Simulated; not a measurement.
# Zn2V4O8, PBE +U: a self-consistent calculation at fixed positions

Program: an electronic-structure code (development build), plane waves with its own PAW datasets. The cell is a known structure type with other elements put in, at an estimated volume. It was generated, and needn't be a real material.

## Input

Lengths are in Å, energies in eV and positions fractional. Keys for the starting density, mixing and convergence are left out.

```yaml
crystal:
  lattice:
    - [0.0, 4.06312613, 4.06312613]
    - [4.06312613, 0.0, 4.06312613]
    - [4.06312613, 4.06312613, 0.0]
  atoms:
    - { symbol: Zn, position: [0.125, 0.125, 0.125] }
    - { symbol: Zn, position: [0.875, 0.875, 0.875] }
    - { symbol: V, position: [0.5, 0.5, 0.5] }
    - { symbol: V, position: [0.0, 0.5, 0.5] }
    - { symbol: V, position: [0.5, 0.5, 0.0] }
    - { symbol: V, position: [0.5, 0.0, 0.5] }
    - { symbol: O, position: [0.2642, 0.2642, 0.2642] }
    - { symbol: O, position: [0.2926, 0.7358, 0.7358] }
    - { symbol: O, position: [0.2642, 0.2642, 0.7074] }
    - { symbol: O, position: [0.7358, 0.2926, 0.7358] }
    - { symbol: O, position: [0.7074, 0.2642, 0.2642] }
    - { symbol: O, position: [0.7358, 0.7358, 0.7358] }
    - { symbol: O, position: [0.2642, 0.7074, 0.2642] }
    - { symbol: O, position: [0.7358, 0.7358, 0.2926] }
kpoints:
  mp_grid: { grid: [4, 4, 4], shift: [0.0, 0.0, 0.0] }
magnetization:
  spin_polarized: true
scf:
  occupations: { method: fermi_dirac }
hamiltonian:
  pseudopotentials: { kind: paw }
  xc: pbe
  hubbard:
    projectors: all-electron-ortho-atomic
    sites: [{ species: V, l: d, u: 5.13, j: 0.6 }]
basis:
  ecutwfc: 420
```

## Result

- Free energy: -22822.6859 eV per cell, -1630.1918 eV per atom (its zero depends on the PAW datasets)
- Energy extrapolated to zero smearing: -22822.6859 eV per cell
- Valence electrons: 124
- k-points at the start of the run: 36 (the crystal's symmetry wasn't imposed)
- Spin: collinear
- Total spin moment of the cell: about 0.0 μB

Electrons near each atom are the smooth valence density's integral over a sphere (radii in Å: Zn 1.40, V 1.40, O 0.95). The spheres may overlap, only waves up to 11 Å⁻¹ are summed, and the values aren't ionic charges. The spin moments are the program's own, from other spheres that don't overlap.

| Atom | Electrons | Spin moment, μB |
|---|---|---|
| Zn 1 | 11.89 | 0.00 |
| Zn 2 | 11.89 | 0.00 |
| V 3 | 13.62 | 1.43 |
| V 4 | 13.62 | -1.43 |
| V 5 | 13.63 | 1.43 |
| V 6 | 13.63 | -1.43 |
| O 7 | 5.90 | 0.01 |
| O 8 | 5.90 | -0.01 |
| O 9 | 5.90 | -0.02 |
| O 10 | 5.90 | 0.02 |
| O 11 | 5.90 | -0.01 |
| O 12 | 5.90 | 0.01 |
| O 13 | 5.90 | 0.02 |
| O 14 | 5.90 | -0.02 |

Long-wave Fourier components of the smooth valence density, as its integral over the cell times exp(-iG·r), in electrons:

| h k l | d, Å | Re | Im |
|---|---|---|---|
| 0 0 1 | 4.692 | -12.4 | 0.00 |
| 0 1 0 | 4.692 | -12.4 | 0.00 |
| 1 0 0 | 4.692 | -12.4 | 0.00 |
| 1 1 1 | 4.692 | 12.4 | 0.00 |
| 0 1 -1 | 2.873 | 17.6 | 0.00 |
| 1 0 -1 | 2.873 | 17.6 | 0.00 |
| 1 1 2 | 2.873 | -17.6 | 0.00 |
| 1 2 1 | 2.873 | -17.6 | 0.00 |
| 1 -1 0 | 2.873 | 17.6 | 0.00 |
| 2 1 1 | 2.873 | -17.6 | 0.00 |
| 1 1 -1 | 2.450 | 23.3 | 0.00 |
| 1 2 0 | 2.450 | -23.3 | 0.00 |
| 2 1 0 | 2.450 | -23.2 | 0.00 |
| 2 2 1 | 2.450 | -23.2 | 0.00 |

This state isn't known to be the ground state.
